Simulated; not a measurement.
# Si4Hf2, a composed functional: a self-consistent calculation at fixed positions

Program: an electronic-structure code (development build), plane waves with its own PAW datasets. The cell is a slab in vacuum. It was generated, and needn't be a real material.

## Input

Lengths are in Å, energies in eV and positions fractional. Keys for the starting density, mixing and convergence are left out.

```yaml
crystal:
  lattice:
    - [3.708859, 0.0, 0.0]
    - [0.001925, -7.652178, 0.0]
    - [0.0, 0.0, 20.15861877]
  atoms:
    - { symbol: Si, position: [0.75097, 0.256306, 0.57834413] }
    - { symbol: Si, position: [0.222584, 0.894573, 0.42165587] }
    - { symbol: Hf, position: [0.75313, 0.867933, 0.51928312] }
    - { symbol: Hf, position: [0.195565, 0.290524, 0.48277203] }
    - { symbol: Si, position: [0.782366, 0.532984, 0.46130211] }
    - { symbol: Si, position: [0.226875, 0.582988, 0.55103038] }
kpoints:
  mp_grid: { grid: [5, 3, 1], shift: [0.0, 0.0, 0.0] }
magnetization:
  spin_polarized: false
scf:
  occupations: { method: gaussian, width: 0.127 }
  lower_state_search: "off"
hamiltonian:
  pseudopotentials: { kind: paw }
  xc: { exchange: b88, correlation: lyp }
efield:
  axis: 3
  dipole_correction: true
  amplitude: -0.111
basis:
  ecutwfc: 420
```

## Result

- Free energy: -34043.5715 eV per cell, -5673.9286 eV per atom (its zero depends on the PAW datasets)
- Energy extrapolated to zero smearing: -34043.5389 eV per cell
- Valence electrons: 68
- k-points at the start of the run: 8
- Spin: not polarised

Electrons near each atom are the smooth valence density's integral over a sphere (radii in Å: Si 1.40, Hf 1.40). The spheres may overlap, only waves up to 11 Å⁻¹ are summed, and the values aren't ionic charges.

| Atom | Electrons |
|---|---|
| Si 1 | 3.07 |
| Si 2 | 3.00 |
| Hf 3 | 23.84 |
| Hf 4 | 24.07 |
| Si 5 | 3.36 |
| Si 6 | 3.21 |

Long-wave Fourier components of the smooth valence density, as its integral over the cell times exp(-iG·r), in electrons:

| h k l | d, Å | Re | Im |
|---|---|---|---|
| 0 0 1 | 20.159 | -65.3 | 0.64 |
| 0 0 2 | 10.079 | 58.4 | -1.11 |
| 0 1 0 | 7.652 | 6.56 | -4.50 |
| 0 1 1 | 7.154 | -8.81 | 5.58 |
| 0 1 -1 | 7.154 | -4.00 | 3.25 |
| 0 0 3 | 6.720 | -49.2 | 1.33 |
| 0 1 2 | 6.095 | 11.4 | -6.91 |
| 0 1 -2 | 6.095 | 0.67 | -1.51 |
| 0 1 3 | 5.049 | -14.6 | 8.71 |
| 0 1 -3 | 5.049 | 3.38 | -0.73 |
| 0 0 4 | 5.040 | 40.0 | -1.33 |
| 0 1 4 | 4.209 | 18.1 | -10.8 |
| 0 1 -4 | 4.209 | -7.60 | 3.13 |
| 0 0 5 | 4.032 | -32.3 | 1.19 |

This state isn't known to be the ground state.
